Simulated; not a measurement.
# PrPb3, a composed functional: a self-consistent calculation at fixed positions

Program: an electronic-structure code (development build), plane waves with its own PAW datasets. The cell is a known structure type with other elements put in, at an estimated volume. It was generated, and needn't be a real material.

## Input

Lengths are in Å, energies in eV and positions fractional. Keys for the starting density, mixing and convergence are left out.

```yaml
crystal:
  lattice:
    - [4.814283, 0.0, 0.0]
    - [0.0, 4.814283, 0.0]
    - [0.0, 0.0, 4.814283]
  atoms:
    - { symbol: Pr, position: [0.0, 0.0, 0.0] }
    - { symbol: Pb, position: [0.0, 0.5, 0.5] }
    - { symbol: Pb, position: [0.5, 0.0, 0.5] }
    - { symbol: Pb, position: [0.5, 0.5, 0.0] }
kpoints:
  mp_grid: { grid: [4, 4, 4], shift: [0.0, 0.0, 0.0] }
magnetization:
  spin_polarized: false
scf:
  occupations: { method: methfessel_paxton, width: 0.0835 }
  lower_state_search: "off"
hamiltonian:
  pseudopotentials: { kind: paw }
  xc:
    exchange: { pbe: { weight: 1.0, kappa: 0.786, mu: 0.1922 } }
    correlation: pbe
basis:
  ecutwfc: 420
```

## Result

- Free energy: -42483.8783 eV per cell, -10620.9696 eV per atom (its zero depends on the PAW datasets)
- Energy extrapolated to zero smearing: -42483.8801 eV per cell
- Valence electrons: 55
- k-points at the start of the run: 10
- Spin: not polarised

Electrons near each atom are the smooth valence density's integral over a sphere (radii in Å: Pr 1.40, Pb 1.40). The spheres may overlap, only waves up to 11 Å⁻¹ are summed, and the values aren't ionic charges.

| Atom | Electrons |
|---|---|
| Pr 1 | 10.44 |
| Pb 2 | 12.08 |
| Pb 3 | 12.08 |
| Pb 4 | 12.08 |

Long-wave Fourier components of the smooth valence density, as its integral over the cell times exp(-iG·r), in electrons:

| h k l | d, Å | Re | Im |
|---|---|---|---|
| 0 0 1 | 4.814 | -1.65 | 0.00 |
| 0 1 0 | 4.814 | -1.65 | 0.00 |
| 1 0 0 | 4.814 | -1.65 | 0.00 |
| 0 1 1 | 3.404 | -1.95 | 0.00 |
| 0 1 -1 | 3.404 | -1.95 | 0.00 |
| 1 0 1 | 3.404 | -1.95 | 0.00 |
| 1 0 -1 | 3.404 | -1.95 | 0.00 |
| 1 1 0 | 3.404 | -1.95 | 0.00 |
| 1 -1 0 | 3.404 | -1.95 | 0.00 |
| 1 1 1 | 2.780 | 25.5 | 0.00 |
| 1 1 -1 | 2.780 | 25.5 | 0.00 |
| 1 -1 1 | 2.780 | 25.5 | 0.00 |
| 1 -1 -1 | 2.780 | 25.5 | 0.00 |
| 0 0 2 | 2.407 | 20.9 | 0.00 |

This state isn't known to be the ground state.
